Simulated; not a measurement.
# CdTi, r2SCAN: a self-consistent calculation at fixed positions

Program: an electronic-structure code (development build), plane waves with its own PAW datasets. The cell is a known structure type with other elements put in, then strained and with its atoms displaced. It was generated, and needn't be a real material.

## Input

Lengths are in Å, energies in eV and positions fractional. Keys for the starting density, mixing and convergence are left out.

```yaml
crystal:
  lattice:
    - [2.973374, 0.001754, 0.008476]
    - [0.001754, 2.982608, 0.006163]
    - [0.011383, 0.008277, 4.036883]
  atoms:
    - { symbol: Cd, position: [0.059943, 0.037565, 0.020833] }
    - { symbol: Ti, position: [0.549544, 0.530833, 0.530454] }
kpoints:
  mp_grid: { grid: [6, 6, 5], shift: [0.5, 0.5, 0.5] }
magnetization:
  spin_polarized: false
scf:
  occupations: { method: fermi_dirac }
  lower_state_search: "off"
hamiltonian:
  pseudopotentials: { kind: paw }
  xc: r2scan
basis:
  ecutwfc: 500
```

## Result

- Free energy: -10772.5335 eV per cell, -5386.2667 eV per atom (its zero depends on the PAW datasets)
- Energy extrapolated to zero smearing: -10772.4919 eV per cell
- Valence electrons: 32
- k-points at the start of the run: 90
- Spin: not polarised

Electrons near each atom are the smooth valence density's integral over a sphere (radii in Å: Cd 1.40, Ti 1.40). The spheres may overlap, only waves up to 11 Å⁻¹ are summed, and the values aren't ionic charges.

| Atom | Electrons |
|---|---|
| Cd 1 | 19.05 |
| Ti 2 | 10.77 |

Long-wave Fourier components of the smooth valence density, as its integral over the cell times exp(-iG·r), in electrons:

| h k l | d, Å | Re | Im |
|---|---|---|---|
| 0 0 1 | 4.037 | 6.96 | -0.37 |
| 0 1 0 | 2.983 | 6.04 | -1.77 |
| 1 0 0 | 2.973 | 5.67 | -2.75 |
| 0 1 1 | 2.404 | 16.0 | -6.25 |
| 1 0 1 | 2.401 | 15.0 | -8.29 |
| 0 1 -1 | 2.394 | 17.0 | -1.19 |
| 1 0 -1 | 2.388 | 16.6 | -3.42 |
| 1 1 0 | 2.107 | 12.4 | -8.08 |
| 1 -1 0 | 2.104 | 14.7 | -1.96 |
| 0 0 2 | 2.018 | 13.6 | -4.27 |
| 1 1 1 | 1.873 | 2.81 | -2.87 |
| 1 -1 1 | 1.867 | 3.88 | -0.91 |
| 1 -1 -1 | 1.865 | 3.99 | -0.40 |
| 1 1 -1 | 1.863 | 3.23 | -2.51 |

This state isn't known to be the ground state.
